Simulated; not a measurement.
# Al4Cd2S8, r2SCAN: a self-consistent calculation at fixed positions

Program: an electronic-structure code (development build), plane waves with its own PAW datasets. The cell is a known structure type with other elements put in, then strained and with its atoms displaced. It was generated, and needn't be a real material.

## Input

Lengths are in Å, energies in eV and positions fractional. Keys for the starting density, mixing and convergence are left out.

```yaml
crystal:
  lattice:
    - [0.130892, 5.069333, 5.298778]
    - [5.30045, 0.057262, 5.372407]
    - [5.330305, 5.172818, 0.027407]
  atoms:
    - { symbol: Al, position: [0.006831, 0.022246, 0.999843] }
    - { symbol: Al, position: [0.452157, 0.029512, 0.990731] }
    - { symbol: Al, position: [0.981597, 0.989971, 0.473998] }
    - { symbol: Al, position: [0.972484, 0.528427, 0.026204] }
    - { symbol: Cd, position: [0.331838, 0.416002, 0.382429] }
    - { symbol: Cd, position: [0.598206, 0.678675, 0.578158] }
    - { symbol: S, position: [0.237945, 0.192579, 0.236064] }
    - { symbol: S, position: [0.201856, 0.78943, 0.768329] }
    - { symbol: S, position: [0.217678, 0.224213, 0.790481] }
    - { symbol: S, position: [0.713755, 0.246916, 0.808191] }
    - { symbol: S, position: [0.783878, 0.254712, 0.206628] }
    - { symbol: S, position: [0.795699, 0.798803, 0.716741] }
    - { symbol: S, position: [0.221683, 0.775728, 0.28844] }
    - { symbol: S, position: [0.752543, 0.76473, 0.238012] }
kpoints:
  mp_grid: { grid: [3, 3, 3], shift: [0.5, 0.0, 0.5] }
magnetization:
  spin_polarized: false
scf:
  occupations: { method: cold, width: 0.2158 }
  lower_state_search: "off"
hamiltonian:
  pseudopotentials: { kind: paw }
  xc: r2scan
basis:
  ecutwfc: 500
```

## Result

- Free energy: -25955.3445 eV per cell, -1853.9532 eV per atom (its zero depends on the PAW datasets)
- Energy extrapolated to zero smearing: -25955.3445 eV per cell
- Valence electrons: 100
- k-points at the start of the run: 14
- Spin: not polarised

Electrons near each atom are the smooth valence density's integral over a sphere (radii in Å: Al 1.40, Cd 1.40, S 1.32). The spheres may overlap, only waves up to 11 Å⁻¹ are summed, and the values aren't ionic charges.

| Atom | Electrons |
|---|---|
| Al 1 | 2.28 |
| Al 2 | 2.24 |
| Al 3 | 2.71 |
| Al 4 | 1.90 |
| Cd 5 | 18.82 |
| Cd 6 | 19.07 |
| S 7 | 5.51 |
| S 8 | 5.43 |
| S 9 | 5.59 |
| S 10 | 5.33 |
| S 11 | 5.48 |
| S 12 | 5.53 |
| S 13 | 5.72 |
| S 14 | 5.68 |

Long-wave Fourier components of the smooth valence density, as its integral over the cell times exp(-iG·r), in electrons:

| h k l | d, Å | Re | Im |
|---|---|---|---|
| 1 1 1 | 6.109 | 15.7 | 0.12 |
| 0 0 1 | 6.069 | -21.5 | -4.19 |
| 0 1 0 | 6.017 | -12.8 | 6.72 |
| 1 0 0 | 5.907 | -14.3 | -5.14 |
| 1 1 0 | 5.321 | -1.73 | -0.11 |
| 0 1 1 | 5.247 | 4.77 | -6.08 |
| 1 0 1 | 5.090 | 3.89 | 1.94 |
| 1 2 1 | 3.773 | -31.6 | 5.91 |
| 1 1 2 | 3.712 | -28.6 | -0.56 |
| 1 0 -1 | 3.701 | 29.0 | 3.51 |
| 0 1 -1 | 3.696 | 26.7 | -17.3 |
| 2 1 1 | 3.661 | -30.4 | -9.27 |
| 1 -1 0 | 3.598 | 26.7 | 10.5 |
| 2 2 1 | 3.209 | 22.2 | -1.32 |

This state isn't known to be the ground state.
